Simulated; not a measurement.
# Sn2Ca6H4, PBE with spin-orbit coupling: a self-consistent calculation at fixed positions

Program: an electronic-structure code (development build), plane waves with its own PAW datasets. The cell matches entry 4323536 of the Crystallography Open Database, at 0.982 times its volume per atom.

## Input

Lengths are in Å, energies in eV and positions fractional. Keys for the starting density, mixing and convergence are left out.

```yaml
crystal:
  lattice:
    - [4.406124, 5.65103, 0.0]
    - [4.406124, -5.65103, 0.0]
    - [0.0, 0.0, -5.188352]
  atoms:
    - { symbol: Sn, position: [0.69299, 0.30701, 0.75] }
    - { symbol: Sn, position: [0.30701, 0.69299, 0.25] }
    - { symbol: Ca, position: [0.1105, 0.8895, 0.75] }
    - { symbol: Ca, position: [0.8895, 0.1105, 0.25] }
    - { symbol: Ca, position: [0.59063, 0.81357, 0.75] }
    - { symbol: Ca, position: [0.40937, 0.18643, 0.25] }
    - { symbol: Ca, position: [0.81357, 0.59063, 0.25] }
    - { symbol: Ca, position: [0.18643, 0.40937, 0.75] }
    - { symbol: H, position: [0.149, 0.149, 0.0] }
    - { symbol: H, position: [0.851, 0.851, 0.5] }
    - { symbol: H, position: [0.851, 0.851, 0.0] }
    - { symbol: H, position: [0.149, 0.149, 0.5] }
kpoints:
  mp_grid: { grid: [3, 3, 4], shift: [0.5, 0.5, 0.5] }
magnetization:
  noncollinear: true
  spin_orbit: true
scf:
  occupations: { method: fermi_dirac }
hamiltonian:
  pseudopotentials: { kind: paw_fr }
  xc: pbe
basis:
  ecutwfc: 420
```

## Result

- Free energy: -23025.2441 eV per cell, -1918.7703 eV per atom (its zero depends on the PAW datasets)
- Energy extrapolated to zero smearing: -23025.2398 eV per cell
- Valence electrons: 92
- k-points at the start of the run: 8
- Spin: spinor wavefunctions, with every site's spin moment under 0.01 μB

Electrons near each atom are the smooth valence density's integral over a sphere (radii in Å: Sn 1.40, Ca 1.40, H 0.66). The spheres may overlap, only waves up to 11 Å⁻¹ are summed, and the values aren't ionic charges.

| Atom | Electrons |
|---|---|
| Sn 1 | 12.30 |
| Sn 2 | 12.30 |
| Ca 3 | 8.48 |
| Ca 4 | 8.48 |
| Ca 5 | 8.44 |
| Ca 6 | 8.44 |
| Ca 7 | 8.44 |
| Ca 8 | 8.44 |
| H 9 | 0.69 |
| H 10 | 0.69 |
| H 11 | 0.69 |
| H 12 | 0.69 |

Long-wave Fourier components of the smooth valence density, as its integral over the cell times exp(-iG·r), in electrons:

| h k l | d, Å | Re | Im |
|---|---|---|---|
| 0 1 0 | 6.949 | -1.03 | 0.00 |
| 1 0 0 | 6.949 | -1.03 | 0.00 |
| 1 -1 0 | 5.651 | -5.67 | 0.00 |
| 1 1 0 | 4.406 | 11.1 | 0.00 |
| 0 1 1 | 4.157 | 5.18 | 0.00 |
| 0 1 -1 | 4.157 | -5.18 | 0.00 |
| 1 0 1 | 4.157 | -5.18 | 0.00 |
| 1 0 -1 | 4.157 | 5.18 | 0.00 |
| 1 -1 1 | 3.822 | -0.20 | 0.00 |
| 1 -1 -1 | 3.822 | 0.20 | 0.00 |
| 0 2 0 | 3.475 | -16.2 | 0.00 |
| 2 0 0 | 3.475 | -16.2 | 0.00 |
| 1 -2 0 | 3.464 | 15.9 | 0.00 |
| 2 -1 0 | 3.464 | 15.9 | 0.00 |

This state isn't known to be the ground state.
